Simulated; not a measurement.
# Cl5HfTe4, r2SCAN: a self-consistent calculation at fixed positions

Program: an electronic-structure code (development build), plane waves with its own PAW datasets. The cell is a crystal's, with a point defect. It was generated, and needn't be a real material.

## Input

Lengths are in Å, energies in eV and positions fractional. Keys for the starting density, mixing and convergence are left out.

```yaml
crystal:
  lattice:
    - [7.147746, 0.169039, -0.036629]
    - [0.83053, 6.937296, 0.078759]
    - [2.062086, 2.183602, 7.385314]
  atoms:
    - { symbol: Cl, position: [0.894105, 0.344978, 0.892703] }
    - { symbol: Hf, position: [0.968824, 0.008967, 0.986227] }
    - { symbol: Cl, position: [0.238255, 0.009436, 0.685048] }
    - { symbol: Cl, position: [0.755225, 0.023973, 0.322245] }
    - { symbol: Cl, position: [0.238894, 0.102115, 0.097912] }
    - { symbol: Cl, position: [0.700539, 0.881189, 0.914605] }
    - { symbol: Te, position: [0.509836, 0.409926, 0.291368] }
    - { symbol: Te, position: [0.502148, 0.610872, 0.711294] }
    - { symbol: Te, position: [0.328712, 0.682177, 0.435312] }
    - { symbol: Te, position: [0.743861, 0.295353, 0.555269] }
kpoints:
  mp_grid: { grid: [3, 3, 3], shift: [0.5, 0.0, 0.0] }
magnetization:
  spin_polarized: false
scf:
  occupations: { method: fermi_dirac, width: 0.0112 }
  lower_state_search: "off"
hamiltonian:
  pseudopotentials: { kind: paw }
  xc: r2scan
total_charge: 1
basis:
  ecutwfc: 500
```

## Result

- Free energy: -49142.6468 eV per cell, -4914.2647 eV per atom (its zero depends on the PAW datasets)
- Energy extrapolated to zero smearing: -49142.6468 eV per cell
- Valence electrons: 124
- k-points at the start of the run: 14
- Spin: not polarised

Electrons near each atom are the smooth valence density's integral over a sphere (radii in Å: Cl 1.28, Hf 1.40, Te 1.40). The spheres may overlap, only waves up to 11 Å⁻¹ are summed, and the values aren't ionic charges.

| Atom | Electrons |
|---|---|
| Cl 1 | 6.27 |
| Hf 2 | 23.69 |
| Cl 3 | 6.15 |
| Cl 4 | 6.17 |
| Cl 5 | 6.17 |
| Cl 6 | 6.19 |
| Te 7 | 13.97 |
| Te 8 | 13.88 |
| Te 9 | 14.03 |
| Te 10 | 13.80 |

Long-wave Fourier components of the smooth valence density, as its integral over the cell times exp(-iG·r), in electrons:

| h k l | d, Å | Re | Im |
|---|---|---|---|
| 0 0 1 | 7.370 | 0.00 | 4.97 |
| 1 0 0 | 6.888 | -8.41 | 10.8 |
| 0 1 0 | 6.621 | 9.32 | -6.54 |
| 0 1 1 | 5.834 | 29.2 | -2.09 |
| 1 0 1 | 5.731 | 30.3 | 11.0 |
| 1 1 1 | 5.096 | 9.58 | -0.59 |
| 1 1 0 | 4.940 | 60.4 | -10.7 |
| 1 -1 0 | 4.623 | 21.9 | 14.2 |
| 1 0 -1 | 4.539 | 40.2 | -1.02 |
| 0 1 -1 | 4.341 | 40.0 | -4.53 |
| 1 -1 -1 | 4.003 | 37.5 | 4.00 |
| 1 -1 1 | 3.835 | 25.8 | -0.12 |
| 0 1 2 | 3.707 | 16.4 | -4.41 |
| 1 1 2 | 3.705 | 0.08 | 6.01 |

This state isn't known to be the ground state.
